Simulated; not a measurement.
# AlCl4, r2SCAN: a self-consistent calculation at fixed positions

Program: an electronic-structure code (development build), plane waves with its own PAW datasets. The system is an isolated atom, molecule or cluster in a periodic box.

## Input

Lengths are in Å, energies in eV and positions fractional. Keys for the starting density, mixing and convergence are left out.

```yaml
crystal:
  lattice:
    - [10.374152, 0.0, 0.0]
    - [0.0, 9.895497, 0.0]
    - [0.0, 0.0, 10.467882]
  atoms:
    - { symbol: Al, position: [0.511825415, 0.487565462, 0.503573926] }
    - { symbol: Cl, position: [0.661709094, 0.645345621, 0.541117341] }
    - { symbol: Cl, position: [0.594541657, 0.354654379, 0.335261821] }
    - { symbol: Cl, position: [0.338290906, 0.590710978, 0.427917891] }
    - { symbol: Cl, position: [0.456110525, 0.364740106, 0.664738179] }
kpoints:
  mp_grid: { grid: [1, 1, 1], shift: [0.0, 0.0, 0.0] }
magnetization:
  spin_polarized: false
scf:
  occupations: { method: fermi_dirac }
  lower_state_search: "off"
hamiltonian:
  pseudopotentials: { kind: paw }
  xc: r2scan
basis:
  ecutwfc: 500
```

## Result

- Free energy: -4880.1135 eV per cell, -976.0227 eV per atom (its zero depends on the PAW datasets)
- Energy extrapolated to zero smearing: -4879.9738 eV per cell
- Valence electrons: 31
- k-points at the start of the run: 1
- Spin: not polarised

Electrons near each atom are the smooth valence density's integral over a sphere (radii in Å: Al 1.40, Cl 1.28). The spheres may overlap, only waves up to 11 Å⁻¹ are summed, and the values aren't ionic charges.

| Atom | Electrons |
|---|---|
| Al 1 | 2.33 |
| Cl 2 | 6.14 |
| Cl 3 | 6.08 |
| Cl 4 | 6.15 |
| Cl 5 | 6.19 |

Long-wave Fourier components of the smooth valence density, as its integral over the cell times exp(-iG·r), in electrons:

| h k l | d, Å | Re | Im |
|---|---|---|---|
| 0 0 1 | 10.468 | -21.6 | -1.16 |
| 1 0 0 | 10.374 | -21.3 | 2.08 |
| 0 1 0 | 9.896 | -20.3 | -1.58 |
| 1 0 1 | 7.369 | 14.7 | -1.58 |
| 1 0 -1 | 7.369 | 13.1 | -1.26 |
| 0 1 1 | 7.191 | 14.4 | -1.70 |
| 0 1 -1 | 7.191 | 14.4 | -3.72 |
| 1 1 0 | 7.160 | 14.0 | 4.41 |
| 1 -1 0 | 7.160 | 13.7 | -4.28 |
| 1 1 1 | 5.910 | -9.06 | -6.00 |
| 1 1 -1 | 5.910 | -8.11 | 4.77 |
| 1 -1 1 | 5.910 | -9.50 | 5.63 |
| 1 -1 -1 | 5.910 | -10.4 | -5.28 |
| 0 0 2 | 5.234 | 4.45 | 1.55 |

This state isn't known to be the ground state.
